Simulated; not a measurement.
# S4Pt2Rb4, r2SCAN: a self-consistent calculation at fixed positions

Program: an electronic-structure code (development build), plane waves with its own PAW datasets. The cell is a slab in vacuum. It was generated, and needn't be a real material.

## Input

Lengths are in Å, energies in eV and positions fractional. Keys for the starting density, mixing and convergence are left out.

```yaml
crystal:
  lattice:
    - [6.447505, 0.0, 0.0]
    - [-1.084146, 3.457771, 0.0]
    - [0.0, 0.0, 27.21612708]
  atoms:
    - { symbol: S, position: [0.442769, 0.159915, 0.48014638] }
    - { symbol: S, position: [0.769326, 0.828917, 0.68768517] }
    - { symbol: S, position: [0.891371, 0.350149, 0.35536136] }
    - { symbol: S, position: [0.165117, 0.03846, 0.56376529] }
    - { symbol: Pt, position: [0.034232, 0.991084, 0.31231483] }
    - { symbol: Pt, position: [0.336522, 0.641665, 0.523932] }
    - { symbol: Rb, position: [0.934239, 0.866254, 0.45613] }
    - { symbol: Rb, position: [0.210291, 0.555911, 0.66687516] }
    - { symbol: Rb, position: [0.439313, 0.627739, 0.37545916] }
    - { symbol: Rb, position: [0.731082, 0.266642, 0.59257709] }
kpoints:
  mp_grid: { grid: [3, 5, 1], shift: [0.5, 0.5, 0.0] }
magnetization:
  spin_polarized: false
scf:
  occupations: { method: fermi_dirac, width: 0.059 }
  lower_state_search: "off"
hamiltonian:
  pseudopotentials: { kind: paw }
  xc: r2scan
efield:
  axis: 3
  dipole_correction: true
basis:
  ecutwfc: 500
```

## Result

- Free energy: -41814.8958 eV per cell, -4181.4896 eV per atom (its zero depends on the PAW datasets)
- Energy extrapolated to zero smearing: -41814.8688 eV per cell
- Valence electrons: 96
- k-points at the start of the run: 8
- Spin: not polarised

Electrons near each atom are the smooth valence density's integral over a sphere (radii in Å: S 1.32, Pt 1.40, Rb 1.40). The spheres may overlap, only waves up to 11 Å⁻¹ are summed, and the values aren't ionic charges.

| Atom | Electrons |
|---|---|
| S 1 | 5.66 |
| S 2 | 5.05 |
| S 3 | 5.50 |
| S 4 | 5.49 |
| Pt 5 | 16.98 |
| Pt 6 | 17.35 |
| Rb 7 | 7.49 |
| Rb 8 | 7.47 |
| Rb 9 | 7.48 |
| Rb 10 | 7.50 |

Long-wave Fourier components of the smooth valence density, as its integral over the cell times exp(-iG·r), in electrons:

| h k l | d, Å | Re | Im |
|---|---|---|---|
| 0 0 1 | 27.216 | -68.4 | -7.54 |
| 0 0 2 | 13.608 | 14.8 | 3.73 |
| 0 0 3 | 9.072 | 13.1 | 8.93 |
| 0 0 4 | 6.804 | 0.40 | -17.5 |
| 1 0 0 | 6.152 | 10.5 | -14.2 |
| 1 0 1 | 6.001 | -0.84 | 0.68 |
| 1 0 -1 | 6.001 | 1.02 | 25.5 |
| 1 0 2 | 5.606 | -20.1 | -1.28 |
| 1 0 -2 | 5.606 | -16.2 | -20.3 |
| 0 0 5 | 5.443 | -24.0 | 14.4 |
| 1 0 3 | 5.092 | 27.2 | 13.2 |
| 1 0 -3 | 5.092 | 14.0 | 6.18 |
| 1 0 4 | 4.563 | -13.2 | -19.4 |
| 1 0 -4 | 4.563 | 3.87 | -3.10 |

This state isn't known to be the ground state.
